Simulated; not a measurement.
# Tb4Sn2S10, PBE: a self-consistent calculation at fixed positions

Program: an electronic-structure code (development build), plane waves with its own PAW datasets. The cell matches entry 2104056 of the Crystallography Open Database, at 1.031 times its volume per atom.

## Input

Lengths are in Å, energies in eV and positions fractional. Keys for the starting density, mixing and convergence are left out.

```yaml
crystal:
  lattice:
    - [7.795015, 0.0, 0.0]
    - [0.0, 11.359692, 0.0]
    - [0.0, 0.0, 3.844073]
  atoms:
    - { symbol: Tb, position: [0.46598, 0.17285, 0.5] }
    - { symbol: Tb, position: [0.53402, 0.82715, 0.5] }
    - { symbol: Tb, position: [0.96598, 0.32715, 0.5] }
    - { symbol: Tb, position: [0.03402, 0.67285, 0.5] }
    - { symbol: Sn, position: [0.0, 0.0, 0.0] }
    - { symbol: Sn, position: [0.5, 0.5, 0.0] }
    - { symbol: S, position: [0.82826, 0.09314, 0.5] }
    - { symbol: S, position: [0.17174, 0.90686, 0.5] }
    - { symbol: S, position: [0.32826, 0.40686, 0.5] }
    - { symbol: S, position: [0.67174, 0.59314, 0.5] }
    - { symbol: S, position: [0.17306, 0.1951, 0.0] }
    - { symbol: S, position: [0.82694, 0.8049, 0.0] }
    - { symbol: S, position: [0.67306, 0.3049, 0.0] }
    - { symbol: S, position: [0.32694, 0.6951, 0.0] }
    - { symbol: S, position: [0.5, 0.0, 0.0] }
    - { symbol: S, position: [0.0, 0.5, 0.0] }
kpoints:
  mp_grid: { grid: [3, 2, 5], shift: [0.5, 0.0, 0.0] }
magnetization:
  spin_polarized: false
scf:
  occupations: { method: fermi_dirac }
  lower_state_search: "off"
hamiltonian:
  pseudopotentials: { kind: paw }
  xc: pbe
basis:
  ecutwfc: 420
```

## Result

- Free energy: -60844.9653 eV per cell, -3802.8103 eV per atom (its zero depends on the PAW datasets)
- Energy extrapolated to zero smearing: -60843.3360 eV per cell
- Valence electrons: 164
- k-points at the start of the run: 12
- Spin: not polarised

Electrons near each atom are the smooth valence density's integral over a sphere (radii in Å: Tb 1.40, Sn 1.40, S 1.32). The spheres may overlap, only waves up to 11 Å⁻¹ are summed, and the values aren't ionic charges.

| Atom | Electrons |
|---|---|
| Tb 1 | 16.79 |
| Tb 2 | 16.79 |
| Tb 3 | 16.79 |
| Tb 4 | 16.79 |
| Sn 5 | 12.22 |
| Sn 6 | 12.22 |
| S 7 | 5.34 |
| S 8 | 5.34 |
| S 9 | 5.34 |
| S 10 | 5.34 |
| S 11 | 5.32 |
| S 12 | 5.32 |
| S 13 | 5.32 |
| S 14 | 5.32 |
| S 15 | 5.35 |
| S 16 | 5.35 |

Long-wave Fourier components of the smooth valence density, as the integral over the cell of the density times exp(-iG·r), in electrons:

| h k l | d, Å | Re | Im |
|---|---|---|---|
| 1 1 0 | 6.427 | -5.14 | 0.00 |
| 1 -1 0 | 6.427 | -5.14 | 0.00 |
| 0 2 0 | 5.680 | -10.8 | 0.00 |
| 1 2 0 | 4.590 | -6.17 | 0.00 |
| 1 -2 0 | 4.590 | 6.17 | 0.00 |
| 2 0 0 | 3.897 | 60.3 | 0.00 |
| 0 0 1 | 3.844 | -27.7 | 0.00 |
| 2 1 0 | 3.687 | 15.0 | 0.00 |
| 2 -1 0 | 3.687 | -15.0 | 0.00 |
| 1 3 0 | 3.406 | 54.2 | 0.00 |
| 1 -3 0 | 3.406 | 54.2 | 0.00 |
| 1 1 1 | 3.299 | 30.9 | 0.00 |
| 1 1 -1 | 3.299 | 30.9 | 0.00 |
| 1 -1 1 | 3.299 | 30.9 | 0.00 |

This state isn't known to be the ground state. Spin polarisation was switched off, and a magnetic state may lie much lower.
